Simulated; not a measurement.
# Er2Sr2Ag2S6, PBE: a self-consistent calculation at fixed positions

Program: an electronic-structure code (development build), plane waves with its own PAW datasets. The cell is a known structure type with other elements put in, then strained and with its atoms displaced. It was generated, and needn't be a real material.

## Input

Lengths are in Å, energies in eV and positions fractional. Keys for the starting density, mixing and convergence are left out.

```yaml
crystal:
  lattice:
    - [4.124366, -0.030804, -0.003507]
    - [2.113029, -6.565717, 0.147729]
    - [0.009019, 0.232873, -9.956618]
  atoms:
    - { symbol: Er, position: [0.989946, 0.986051, 0.99836] }
    - { symbol: Er, position: [0.014131, 0.994836, 0.480564] }
    - { symbol: Sr, position: [0.722264, 0.545401, 0.761705] }
    - { symbol: Sr, position: [0.237861, 0.484771, 0.24144] }
    - { symbol: Ag, position: [0.491235, 0.051689, 0.759098] }
    - { symbol: Ag, position: [0.478894, 0.919337, 0.249933] }
    - { symbol: S, position: [0.351465, 0.263884, 0.934445] }
    - { symbol: S, position: [0.735702, 0.685888, 0.428191] }
    - { symbol: S, position: [0.681914, 0.705825, 0.041887] }
    - { symbol: S, position: [0.385618, 0.27603, 0.549414] }
    - { symbol: S, position: [0.101236, 0.862749, 0.741162] }
    - { symbol: S, position: [0.984577, 0.131746, 0.237294] }
kpoints:
  mp_grid: { grid: [5, 3, 2], shift: [0.5, 0.0, 0.5] }
magnetization:
  spin_polarized: false
scf:
  occupations: { method: fermi_dirac }
  lower_state_search: "off"
hamiltonian:
  pseudopotentials: { kind: paw }
  xc: pbe
basis:
  ecutwfc: 420
```

## Result

- Free energy: -51869.8401 eV per cell, -4322.4867 eV per atom (its zero depends on the PAW datasets)
- Energy extrapolated to zero smearing: -51869.2352 eV per cell
- Valence electrons: 138
- k-points at the start of the run: 15
- Spin: not polarised

Electrons near each atom are the smooth valence density's integral over a sphere (radii in Å: Er 1.40, Sr 1.40, Ag 1.40, S 1.32). The spheres may overlap, only waves up to 11 Å⁻¹ are summed, and the values aren't ionic charges.

| Atom | Electrons |
|---|---|
| Er 1 | 20.07 |
| Er 2 | 19.99 |
| Sr 3 | 8.01 |
| Sr 4 | 8.02 |
| Ag 5 | 18.46 |
| Ag 6 | 18.49 |
| S 7 | 5.50 |
| S 8 | 5.37 |
| S 9 | 5.40 |
| S 10 | 5.28 |
| S 11 | 5.56 |
| S 12 | 5.73 |

Long-wave Fourier components of the smooth valence density, as its integral over the cell times exp(-iG·r), in electrons:

| h k l | d, Å | Re | Im |
|---|---|---|---|
| 0 0 1 | 9.949 | 2.64 | -2.32 |
| 0 1 0 | 6.545 | 56.9 | 6.31 |
| 0 1 -1 | 5.587 | -8.98 | 1.01 |
| 0 1 1 | 5.355 | 10.8 | 1.00 |
| 0 0 2 | 4.974 | -5.31 | 7.73 |
| 0 1 -2 | 4.051 | 10.9 | -6.69 |
| 1 1 0 | 3.951 | 0.95 | -3.53 |
| 1 0 0 | 3.916 | 3.33 | -3.44 |
| 0 1 2 | 3.875 | 9.83 | 2.56 |
| 1 1 -1 | 3.687 | 6.29 | 4.24 |
| 1 0 1 | 3.664 | -6.90 | -2.95 |
| 1 1 1 | 3.657 | -8.98 | -0.71 |
| 1 0 -1 | 3.624 | 4.67 | 7.35 |
| 0 0 3 | 3.316 | -2.74 | -4.66 |

This state isn't known to be the ground state.
